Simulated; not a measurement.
# SmAs, PBE +U with spin-orbit coupling: a self-consistent calculation at fixed positions

Program: an electronic-structure code (development build), plane waves with its own PAW datasets. The cell is a known structure type with other elements put in, at an estimated volume, with no exact symmetry. It was generated, and needn't be a real material.

## Input

Lengths are in Å, energies in eV and positions fractional. Keys for the starting density, mixing and convergence are left out.

```yaml
crystal:
  lattice:
    - [0.0, 2.96084695, 2.96084695]
    - [2.96084695, 0.0, 2.96084695]
    - [2.96084695, 2.96084695, 0.0]
  atoms:
    - { symbol: Sm, position: [0.998205202, 0.997326751, 0.008796669] }
    - { symbol: As, position: [0.512988081, 0.490379839, 0.494508156] }
kpoints:
  mp_grid: { grid: [5, 5, 5], shift: [0.0, 0.0, 0.0] }
magnetization:
  noncollinear: true
  spin_orbit: true
scf:
  occupations: { method: fermi_dirac, width: 0.0318 }
hamiltonian:
  pseudopotentials: { kind: paw_fr }
  xc: pbe
  hubbard:
    projectors: all-electron-ortho-atomic
    sites: [{ species: Sm, l: f, u_eff: 3.23 }]
basis:
  ecutwfc: 420
```

## Result

- Free energy: -13107.2498 eV per cell, -6553.6249 eV per atom (its zero depends on the PAW datasets)
- Energy extrapolated to zero smearing: -13107.2392 eV per cell
- Valence electrons: 31
- k-points at the start of the run: 63
- Spin: spinor wavefunctions, with every site's spin moment under 0.01 μB

Electrons near each atom are the smooth valence density's integral over a sphere (radii in Å: Sm 1.40, As 1.40). The spheres may overlap, only waves up to 11 Å⁻¹ are summed, and the values aren't ionic charges.

| Atom | Electrons |
|---|---|
| Sm 1 | 13.68 |
| As 2 | 14.21 |

Eigenvalues of the Hubbard occupation matrices (spin and orbital together):

- Sm 1 4f: 0.00 0.00 0.01 0.01 0.01 0.01 0.01 0.01 0.75 0.75 0.97 0.97 0.99 0.99

Long-wave Fourier components of the smooth valence density, as its integral over the cell times exp(-iG·r), in electrons:

| h k l | d, Å | Re | Im |
|---|---|---|---|
| 0 1 0 | 3.419 | -1.23 | -0.50 |
| 1 0 0 | 3.419 | -1.21 | 1.01 |
| 0 0 1 | 3.419 | -1.26 | -0.92 |
| 1 1 1 | 3.419 | -1.25 | -0.41 |
| 0 1 1 | 2.961 | 18.5 | 0.63 |
| 1 0 1 | 2.961 | 18.5 | -0.85 |
| 1 1 0 | 2.961 | 18.6 | 0.02 |
| 0 1 -1 | 2.094 | 13.0 | 0.59 |
| 1 0 -1 | 2.094 | 12.9 | -0.49 |
| 1 1 2 | 2.094 | 12.9 | -0.10 |
| 1 2 1 | 2.094 | 13.0 | 0.49 |
| 1 -1 0 | 2.094 | 12.9 | -1.08 |
| 2 1 1 | 2.094 | 13.0 | -0.60 |
| 0 2 1 | 1.786 | -2.06 | -1.06 |

A later search on this cell and these settings reached a state 1958 meV per atom lower, so the state above isn't the ground state. An open f shell has many self-consistent states, and a run often ends in a higher one.
